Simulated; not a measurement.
# Pb2NdIO3, r2SCAN: a self-consistent calculation at fixed positions

Program: an electronic-structure code (development build), plane waves with its own PAW datasets. The cell is a crystal's, with a point defect. It was generated, and needn't be a real material.

## Input

Lengths are in Å, energies in eV and positions fractional. Keys for the starting density, mixing and convergence are left out.

```yaml
crystal:
  lattice:
    - [3.856821, 0.010906, -0.042996]
    - [0.010906, 3.947214, 0.065894]
    - [-0.104362, 0.159942, 9.158984]
  atoms:
    - { symbol: Pb, position: [0.450602, 0.518896, 0.742749] }
    - { symbol: Pb, position: [0.497719, 0.48813, 0.266114] }
    - { symbol: Nd, position: [0.920081, 0.022265, 0.985813] }
    - { symbol: I, position: [0.00475, 0.023377, 0.487803] }
    - { symbol: O, position: [0.500393, 0.961808, 0.848467] }
    - { symbol: O, position: [0.993656, 0.48435, 0.861047] }
    - { symbol: O, position: [0.442118, 0.021268, 0.141771] }
kpoints:
  mp_grid: { grid: [5, 5, 2], shift: [0.5, 0.5, 0.0] }
magnetization:
  spin_polarized: false
scf:
  occupations: { method: fermi_dirac, width: 0.0526 }
  lower_state_search: standard
hamiltonian:
  pseudopotentials: { kind: paw }
  xc: r2scan
basis:
  ecutwfc: 500
```

## Result

- Free energy: -40421.8346 eV per cell, -5774.5478 eV per atom (its zero depends on the PAW datasets)
- Energy extrapolated to zero smearing: -40421.7921 eV per cell
- Valence electrons: 77
- k-points at the start of the run: 26
- Spin: not polarised

Electrons near each atom are the smooth valence density's integral over a sphere (radii in Å: Pb 1.40, Nd 1.40, I 1.40, O 0.95). The spheres may overlap, only waves up to 11 Å⁻¹ are summed, and the values aren't ionic charges.

| Atom | Electrons |
|---|---|
| Pb 1 | 12.24 |
| Pb 2 | 11.95 |
| Nd 3 | 11.79 |
| I 4 | 15.14 |
| O 5 | 5.83 |
| O 6 | 5.79 |
| O 7 | 5.69 |

Long-wave Fourier components of the smooth valence density, as its integral over the cell times exp(-iG·r), in electrons:

| h k l | d, Å | Re | Im |
|---|---|---|---|
| 0 0 1 | 9.153 | 5.56 | 4.69 |
| 0 0 2 | 4.577 | -1.43 | 9.97 |
| 0 1 0 | 3.945 | 7.14 | -2.60 |
| 1 0 0 | 3.856 | -3.26 | -0.81 |
| 0 1 1 | 3.669 | -2.23 | -3.41 |
| 1 0 -1 | 3.583 | -6.55 | -0.12 |
| 0 1 -1 | 3.579 | 3.26 | 4.52 |
| 1 0 1 | 3.525 | -5.32 | 6.65 |
| 0 0 3 | 3.051 | -12.5 | 0.71 |
| 0 1 2 | 3.040 | 29.2 | -5.63 |
| 1 0 -2 | 2.982 | 34.0 | -0.75 |
| 0 1 -2 | 2.939 | 29.4 | -0.05 |
| 1 0 2 | 2.917 | 28.4 | 11.3 |
| 1 1 0 | 2.766 | 15.6 | -0.27 |

This state isn't known to be the ground state.
